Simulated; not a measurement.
# RbDyCs2F6, a composed functional: a self-consistent calculation at fixed positions

Program: an electronic-structure code (development build), plane waves with its own PAW datasets. The cell is strained, with displaced atoms. It was generated, and needn't be a real material.

## Input

Lengths are in Å, energies in eV and positions fractional. Keys for the starting density, mixing and convergence are left out.

```yaml
crystal:
  lattice:
    - [-0.01976, 4.894449, 4.975578]
    - [4.822644, -0.011944, 4.967763]
    - [4.818546, 4.882536, -0.007846]
  atoms:
    - { symbol: Rb, position: [0.500239, 0.523666, 0.444029] }
    - { symbol: Dy, position: [0.989058, 0.002901, 0.996595] }
    - { symbol: Cs, position: [0.214296, 0.246964, 0.28562] }
    - { symbol: Cs, position: [0.745644, 0.74756, 0.756869] }
    - { symbol: F, position: [0.756312, 0.230665, 0.236228] }
    - { symbol: F, position: [0.261356, 0.755843, 0.2233] }
    - { symbol: F, position: [0.253095, 0.732914, 0.791036] }
    - { symbol: F, position: [0.802428, 0.184015, 0.771544] }
    - { symbol: F, position: [0.250614, 0.205439, 0.750586] }
    - { symbol: F, position: [0.749868, 0.756819, 0.222234] }
kpoints:
  mp_grid: { grid: [3, 3, 3], shift: [0.5, 0.0, 0.5] }
magnetization:
  spin_polarized: false
scf:
  occupations: { method: fermi_dirac, width: 0.0895 }
  lower_state_search: "off"
hamiltonian:
  pseudopotentials: { kind: paw }
  xc: { exchange: { pbe: 0.49, b88: 0.51 }, correlation: lda }
total_charge: -1
basis:
  ecutwfc: 420
```

## Result

- Free energy: -30421.3431 eV per cell, -3042.1343 eV per atom (its zero depends on the PAW datasets)
- Energy extrapolated to zero smearing: -30421.1408 eV per cell
- Valence electrons: 90
- k-points at the start of the run: 14
- Spin: not polarised

Electrons near each atom are the smooth valence density's integral over a sphere (radii in Å: Rb 1.40, Dy 1.40, Cs 1.40, F 0.96). The spheres may overlap, only waves up to 11 Å⁻¹ are summed, and the values aren't ionic charges.

| Atom | Electrons |
|---|---|
| Rb 1 | 7.65 |
| Dy 2 | 18.18 |
| Cs 3 | 6.71 |
| Cs 4 | 6.71 |
| F 5 | 6.74 |
| F 6 | 6.74 |
| F 7 | 6.71 |
| F 8 | 6.77 |
| F 9 | 6.71 |
| F 10 | 6.72 |

Long-wave Fourier components of the smooth valence density, as its integral over the cell times exp(-iG·r), in electrons:

| h k l | d, Å | Re | Im |
|---|---|---|---|
| 1 0 0 | 5.672 | 13.0 | 0.91 |
| 0 1 0 | 5.660 | 15.3 | 1.59 |
| 0 0 1 | 5.654 | 14.9 | -1.93 |
| 1 1 1 | 5.642 | 13.9 | 0.01 |
| 1 1 0 | 4.976 | 24.9 | -2.32 |
| 1 0 1 | 4.894 | 24.6 | 5.64 |
| 0 1 1 | 4.830 | 24.2 | 7.60 |
| 0 1 -1 | 3.489 | 15.2 | -1.66 |
| 2 1 1 | 3.489 | 15.1 | 3.52 |
| 1 0 -1 | 3.471 | 14.1 | -1.28 |
| 1 2 1 | 3.460 | 15.5 | -1.53 |
| 1 -1 0 | 3.446 | 16.0 | 7.30 |
| 1 1 2 | 3.430 | 14.2 | 7.03 |
| 2 1 0 | 2.992 | 6.18 | 1.55 |

This state isn't known to be the ground state.
